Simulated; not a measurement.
# Te4AgAl2, r2SCAN: a self-consistent calculation at fixed positions

Program: an electronic-structure code (development build), plane waves with its own PAW datasets. The cell is a known structure type with other elements put in, at an estimated volume. It was generated, and needn't be a real material.

## Input

Lengths are in Å, energies in eV and positions fractional. Keys for the starting density, mixing and convergence are left out.

```yaml
crystal:
  lattice:
    - [0.0, 5.940899, 0.0]
    - [5.940899, 0.0, 0.0]
    - [2.97045, 2.97045, -6.033803]
  atoms:
    - { symbol: Te, position: [0.375, 0.375, 0.75] }
    - { symbol: Te, position: [0.625, 0.125, 0.25] }
    - { symbol: Te, position: [0.875, 0.875, 0.75] }
    - { symbol: Te, position: [0.125, 0.625, 0.25] }
    - { symbol: Ag, position: [0.0, 0.0, 0.0] }
    - { symbol: Al, position: [0.75, 0.25, 0.5] }
    - { symbol: Al, position: [0.5, 0.5, 0.0] }
kpoints:
  mp_grid: { grid: [4, 4, 3], shift: [0.0, 0.0, 0.0] }
magnetization:
  spin_polarized: false
scf:
  occupations: { method: fermi_dirac, width: 0.0614 }
  lower_state_search: "off"
hamiltonian:
  pseudopotentials: { kind: paw }
  xc: r2scan
basis:
  ecutwfc: 500
```

## Result

- Free energy: -36666.1775 eV per cell, -5238.0254 eV per atom (its zero depends on the PAW datasets)
- Energy extrapolated to zero smearing: -36666.1478 eV per cell
- Valence electrons: 89
- k-points at the start of the run: 26
- Spin: not polarised

Electrons near each atom are the smooth valence density's integral over a sphere (radii in Å: Te 1.40, Ag 1.40, Al 1.40). The spheres may overlap, only waves up to 11 Å⁻¹ are summed, and the values aren't ionic charges.

| Atom | Electrons |
|---|---|
| Te 1 | 14.24 |
| Te 2 | 14.24 |
| Te 3 | 14.24 |
| Te 4 | 14.24 |
| Ag 5 | 18.33 |
| Al 6 | 2.15 |
| Al 7 | 2.14 |

Long-wave Fourier components of the smooth valence density, as its integral over the cell times exp(-iG·r), in electrons:

| h k l | d, Å | Re | Im |
|---|---|---|---|
| 0 0 1 | 6.034 | 16.9 | 0.00 |
| 0 1 0 | 5.330 | 14.8 | -1.63 |
| 0 1 1 | 5.330 | 14.8 | 1.63 |
| 1 0 0 | 5.330 | 14.8 | 1.63 |
| 1 0 1 | 5.330 | 14.8 | -1.63 |
| 1 1 1 | 4.201 | 15.1 | 0.00 |
| 1 -1 0 | 4.201 | 15.1 | 0.00 |
| 1 1 0 | 3.448 | 15.3 | 42.0 |
| 1 1 2 | 3.448 | 15.3 | -42.0 |
| 1 -1 1 | 3.448 | 15.3 | 42.1 |
| 1 -1 -1 | 3.448 | 15.3 | -42.1 |
| 1 0 2 | 3.331 | 12.9 | 0.55 |
| 0 1 2 | 3.331 | 12.9 | -0.55 |
| 0 1 -1 | 3.331 | 12.9 | 0.55 |

This state isn't known to be the ground state.
